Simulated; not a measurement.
# S4Nb2, PBE with spin-orbit coupling: a self-consistent calculation at fixed positions

Program: an electronic-structure code (development build), plane waves with its own PAW datasets. The cell is a known structure type with other elements put in, then strained and with its atoms displaced. It was generated, and needn't be a real material.

## Input

Lengths are in Å, energies in eV and positions fractional. Keys for the starting density, mixing and convergence are left out.

```yaml
crystal:
  lattice:
    - [3.668694, 0.018919, 0.058304]
    - [0.018919, 3.68036, -0.024479]
    - [0.118955, -0.049944, 7.407148]
  atoms:
    - { symbol: S, position: [0.960182, 0.990604, 0.980244] }
    - { symbol: S, position: [0.469902, 0.540983, 0.012295] }
    - { symbol: S, position: [0.526769, 0.022144, 0.645204] }
    - { symbol: S, position: [0.026628, 0.519218, 0.352718] }
    - { symbol: Nb, position: [0.488545, 0.994808, 0.278472], spin: 1, spin_axis: [0.01606, -0.00674, 0.99985] }
    - { symbol: Nb, position: [0.033974, 0.475953, 0.708749], spin: -1, spin_axis: [0.01606, -0.00674, 0.99985] }
kpoints:
  mp_grid: { grid: [5, 5, 3], shift: [0.0, 0.0, 0.0] }
magnetization:
  noncollinear: true
  spin_orbit: true
scf:
  occupations: { method: fermi_dirac }
hamiltonian:
  pseudopotentials: { kind: paw_fr }
  xc: pbe
basis:
  ecutwfc: 420
```

## Result

- Free energy: -12716.3577 eV per cell, -2119.3930 eV per atom (its zero depends on the PAW datasets)
- Energy extrapolated to zero smearing: -12716.2437 eV per cell
- Valence electrons: 50
- k-points at the start of the run: 75
- Spin: spinor wavefunctions, with every site's spin moment under 0.01 μB

Electrons near each atom are the smooth valence density's integral over a sphere (radii in Å: S 1.32, Nb 1.40). The spheres may overlap, only waves up to 11 Å⁻¹ are summed, and the values aren't ionic charges.

| Atom | Electrons |
|---|---|
| S 1 | 5.34 |
| S 2 | 5.36 |
| S 3 | 5.49 |
| S 4 | 5.49 |
| Nb 5 | 11.21 |
| Nb 6 | 11.21 |

Long-wave Fourier components of the smooth valence density, as the integral over the cell of the density times exp(-iG·r), in electrons:

| h k l | d, Å | Re | Im |
|---|---|---|---|
| 0 0 1 | 7.404 | -0.95 | 0.00 |
| 0 0 2 | 3.702 | -9.90 | -0.92 |
| 0 1 0 | 3.680 | 0.18 | 0.01 |
| 1 0 0 | 3.667 | -0.22 | -2.15 |
| 1 0 1 | 3.329 | -0.55 | 10.9 |
| 0 1 -1 | 3.313 | -1.45 | 10.3 |
| 0 1 1 | 3.278 | 2.66 | -7.80 |
| 1 0 -1 | 3.245 | -0.60 | -9.35 |
| 1 0 2 | 2.648 | 0.41 | 1.54 |
| 0 1 -2 | 2.628 | 0.60 | -0.53 |
| 1 1 0 | 2.611 | -11.3 | 1.35 |
| 0 1 2 | 2.592 | -1.34 | 2.88 |
| 1 -1 0 | 2.584 | -11.0 | 3.14 |
| 1 0 -2 | 2.564 | 0.35 | 1.78 |

This state isn't known to be the ground state.
